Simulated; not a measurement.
# Se6Cl2K2Bi4, r2SCAN: a self-consistent calculation at fixed positions

Program: an electronic-structure code (development build), plane waves with its own PAW datasets. The cell is a known structure type with other elements put in, at an estimated volume. It was generated, and needn't be a real material.

## Input

Lengths are in Å, energies in eV and positions fractional. Keys for the starting density, mixing and convergence are left out.

```yaml
crystal:
  lattice:
    - [8.319445, 0.0, 0.0]
    - [0.0, 4.284715, 0.0]
    - [-2.844009, 0.0, 11.264189]
  atoms:
    - { symbol: Se, position: [0.04734, 0.25, 0.1522] }
    - { symbol: Se, position: [0.95266, 0.75, 0.8478] }
    - { symbol: Se, position: [0.20156, 0.25, 0.66381] }
    - { symbol: Se, position: [0.79844, 0.75, 0.33619] }
    - { symbol: Cl, position: [0.5955, 0.25, 0.8998] }
    - { symbol: Cl, position: [0.4045, 0.75, 0.1002] }
    - { symbol: K, position: [0.04709, 0.25, 0.41366] }
    - { symbol: K, position: [0.95291, 0.75, 0.58634] }
    - { symbol: Se, position: [0.69322, 0.25, 0.587] }
    - { symbol: Se, position: [0.30678, 0.75, 0.413] }
    - { symbol: Bi, position: [0.53023, 0.25, 0.3434] }
    - { symbol: Bi, position: [0.46977, 0.75, 0.6566] }
    - { symbol: Bi, position: [0.18924, 0.25, 0.93262] }
    - { symbol: Bi, position: [0.81076, 0.75, 0.06738] }
kpoints:
  mp_grid: { grid: [3, 4, 2], shift: [0.0, 0.0, 0.5] }
magnetization:
  spin_polarized: false
scf:
  occupations: { method: gaussian, width: 0.1611 }
  lower_state_search: "off"
hamiltonian:
  pseudopotentials: { kind: paw }
  xc: r2scan
basis:
  ecutwfc: 500
```

## Result

- Free energy: -87774.8218 eV per cell, -6269.6301 eV per atom (its zero depends on the PAW datasets)
- Energy extrapolated to zero smearing: -87774.8218 eV per cell
- Valence electrons: 188
- k-points at the start of the run: 9
- Spin: not polarised

Electrons near each atom are the smooth valence density's integral over a sphere (radii in Å: Se 1.40, Cl 1.28, K 1.40, Bi 1.40). The spheres may overlap, only waves up to 11 Å⁻¹ are summed, and the values aren't ionic charges.

| Atom | Electrons |
|---|---|
| Se 1 | 14.92 |
| Se 2 | 14.92 |
| Se 3 | 15.03 |
| Se 4 | 15.03 |
| Cl 5 | 6.16 |
| Cl 6 | 6.16 |
| K 7 | 7.97 |
| K 8 | 7.97 |
| Se 9 | 14.98 |
| Se 10 | 14.98 |
| Bi 11 | 12.52 |
| Bi 12 | 12.52 |
| Bi 13 | 12.49 |
| Bi 14 | 12.49 |

Long-wave Fourier components of the smooth valence density, as its integral over the cell times exp(-iG·r), in electrons:

| h k l | d, Å | Re | Im |
|---|---|---|---|
| 0 0 1 | 11.264 | -18.3 | 0.00 |
| 1 0 0 | 8.066 | 15.9 | 0.00 |
| 1 0 -1 | 7.482 | 12.2 | 0.00 |
| 1 0 1 | 5.909 | 31.0 | 0.00 |
| 0 0 2 | 5.632 | 7.24 | 0.00 |
| 1 0 -2 | 5.262 | -0.89 | 0.00 |
| 1 0 2 | 4.164 | 0.93 | 0.00 |
| 2 0 -1 | 4.132 | -1.00 | 0.00 |
| 2 0 0 | 4.033 | -1.07 | 0.00 |
| 0 1 1 | 4.005 | 5.23 | 0.00 |
| 0 1 -1 | 4.005 | -5.23 | 0.00 |
| 1 1 0 | 3.784 | -20.2 | 0.00 |
| 1 -1 0 | 3.784 | 20.2 | 0.00 |
| 1 0 -3 | 3.776 | -14.5 | 0.00 |

This state isn't known to be the ground state.
